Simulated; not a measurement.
# Ca2Rh2O6, PBE: a self-consistent calculation at fixed positions

Program: an electronic-structure code (development build), plane waves with its own PAW datasets. The cell is a known structure type with other elements put in, at an estimated volume. It was generated, and needn't be a real material.

## Input

Lengths are in Å, energies in eV and positions fractional. Keys for the starting density, mixing and convergence are left out.

```yaml
crystal:
  lattice:
    - [3.128059, 0.0, 0.0]
    - [1.564029, -4.916686, 0.0]
    - [0.0, 0.0, -7.266462]
  atoms:
    - { symbol: Ca, position: [0.2496, 0.5008, 0.75] }
    - { symbol: Ca, position: [0.7504, 0.4992, 0.25] }
    - { symbol: Rh, position: [0.0, 0.0, 0.0] }
    - { symbol: Rh, position: [0.0, 0.0, 0.5] }
    - { symbol: O, position: [0.92512, 0.14976, 0.75] }
    - { symbol: O, position: [0.07488, 0.85024, 0.25] }
    - { symbol: O, position: [0.62673, 0.74654, 0.95006] }
    - { symbol: O, position: [0.37327, 0.25346, 0.45006] }
    - { symbol: O, position: [0.37327, 0.25346, 0.04994] }
    - { symbol: O, position: [0.62673, 0.74654, 0.54994] }
kpoints:
  mp_grid: { grid: [6, 4, 3], shift: [0.5, 0.0, 0.0] }
magnetization:
  spin_polarized: false
scf:
  occupations: { method: cold, width: 0.0276 }
  lower_state_search: "off"
hamiltonian:
  pseudopotentials: { kind: paw }
  xc: pbe
basis:
  ecutwfc: 420
```

## Result

- Free energy: -19846.0824 eV per cell, -1984.6082 eV per atom (its zero depends on the PAW datasets)
- Energy extrapolated to zero smearing: -19846.0826 eV per cell
- Valence electrons: 90
- k-points at the start of the run: 24
- Spin: not polarised

Electrons near each atom are the smooth valence density's integral over a sphere (radii in Å: Ca 1.40, Rh 1.40, O 0.95). The spheres may overlap, only waves up to 11 Å⁻¹ are summed, and the values aren't ionic charges.

| Atom | Electrons |
|---|---|
| Ca 1 | 8.64 |
| Ca 2 | 8.64 |
| Rh 3 | 16.81 |
| Rh 4 | 16.81 |
| O 5 | 5.72 |
| O 6 | 5.72 |
| O 7 | 5.66 |
| O 8 | 5.66 |
| O 9 | 5.66 |
| O 10 | 5.66 |

Long-wave Fourier components of the smooth valence density, as its integral over the cell times exp(-iG·r), in electrons:

| h k l | d, Å | Re | Im |
|---|---|---|---|
| 0 1 0 | 4.917 | 18.3 | 0.00 |
| 0 1 1 | 4.072 | 1.88 | 0.00 |
| 0 1 -1 | 4.072 | -1.88 | 0.00 |
| 0 0 2 | 3.633 | 17.1 | 0.00 |
| 1 0 0 | 2.981 | 16.4 | 0.00 |
| 1 1 0 | 2.981 | 16.4 | 0.00 |
| 0 1 2 | 2.922 | 26.1 | 0.00 |
| 0 1 -2 | 2.922 | 26.1 | 0.00 |
| 1 0 1 | 2.758 | 2.93 | 0.00 |
| 1 0 -1 | 2.758 | -2.93 | 0.00 |
| 1 1 1 | 2.758 | -2.94 | 0.00 |
| 1 1 -1 | 2.758 | 2.94 | 0.00 |
| 0 2 0 | 2.458 | 9.01 | 0.00 |
| 0 2 1 | 2.329 | 7.08 | 0.00 |

This state isn't known to be the ground state.
